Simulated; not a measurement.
# F6KRb2Bi, PBE with spin-orbit coupling: a self-consistent calculation at fixed positions

Program: an electronic-structure code (development build), plane waves with its own PAW datasets. The cell is strained, with displaced atoms. It was generated, and needn't be a real material.

## Input

Lengths are in Å, energies in eV and positions fractional. Keys for the starting density, mixing and convergence are left out.

```yaml
crystal:
  lattice:
    - [0.00132, 4.532724, 4.528309]
    - [4.626373, -0.044402, 4.574031]
    - [4.575746, 4.527819, 0.006226]
  atoms:
    - { symbol: F, position: [0.723581, 0.245624, 0.238019] }
    - { symbol: F, position: [0.254828, 0.81055, 0.206479] }
    - { symbol: F, position: [0.189826, 0.798883, 0.74836] }
    - { symbol: F, position: [0.755564, 0.252875, 0.781529] }
    - { symbol: F, position: [0.206686, 0.243051, 0.823078] }
    - { symbol: F, position: [0.753238, 0.755954, 0.263634] }
    - { symbol: K, position: [0.506006, 0.502655, 0.445155] }
    - { symbol: Rb, position: [0.293099, 0.234619, 0.217033] }
    - { symbol: Rb, position: [0.782155, 0.79037, 0.726634] }
    - { symbol: Bi, position: [0.975865, 0.951757, 0.063165] }
kpoints:
  mp_grid: { grid: [4, 4, 4], shift: [0.0, 0.0, 0.0] }
magnetization:
  noncollinear: true
  spin_orbit: true
scf:
  occupations: { method: fermi_dirac }
hamiltonian:
  pseudopotentials: { kind: paw_fr }
  xc: pbe
basis:
  ecutwfc: 420
```

## Result

- Free energy: -25368.4966 eV per cell, -2536.8497 eV per atom (its zero depends on the PAW datasets)
- Energy extrapolated to zero smearing: -25368.4966 eV per cell
- Valence electrons: 84
- k-points at the start of the run: 36
- Spin: spinor wavefunctions, with every site's spin moment under 0.01 μB

Electrons near each atom are the smooth valence density's integral over a sphere (radii in Å: F 0.96, K 1.40, Rb 1.40, Bi 1.40). The spheres may overlap, only waves up to 11 Å⁻¹ are summed, and the values aren't ionic charges.

| Atom | Electrons |
|---|---|
| F 1 | 6.74 |
| F 2 | 6.77 |
| F 3 | 6.70 |
| F 4 | 6.67 |
| F 5 | 6.68 |
| F 6 | 6.82 |
| K 7 | 8.08 |
| Rb 8 | 7.45 |
| Rb 9 | 7.45 |
| Bi 10 | 13.15 |

Long-wave Fourier components of the smooth valence density, as its integral over the cell times exp(-iG·r), in electrons:

| h k l | d, Å | Re | Im |
|---|---|---|---|
| 0 1 0 | 5.327 | 11.3 | 2.38 |
| 1 1 1 | 5.259 | 4.36 | -1.01 |
| 1 0 0 | 5.257 | 7.10 | 2.65 |
| 0 0 1 | 5.250 | 10.2 | -7.06 |
| 0 1 1 | 4.600 | 17.6 | -4.34 |
| 1 0 1 | 4.552 | 17.1 | 2.22 |
| 1 1 0 | 4.548 | 17.5 | 5.22 |
| 1 -1 0 | 3.253 | 12.8 | -7.75 |
| 1 2 1 | 3.252 | 9.69 | -0.56 |
| 0 1 -1 | 3.231 | 10.5 | -1.43 |
| 1 1 2 | 3.219 | 9.54 | -4.57 |
| 1 0 -1 | 3.216 | 10.6 | -8.89 |
| 2 1 1 | 3.204 | 9.61 | 7.57 |
| 0 2 1 | 2.787 | -3.72 | 0.77 |

This state isn't known to be the ground state.
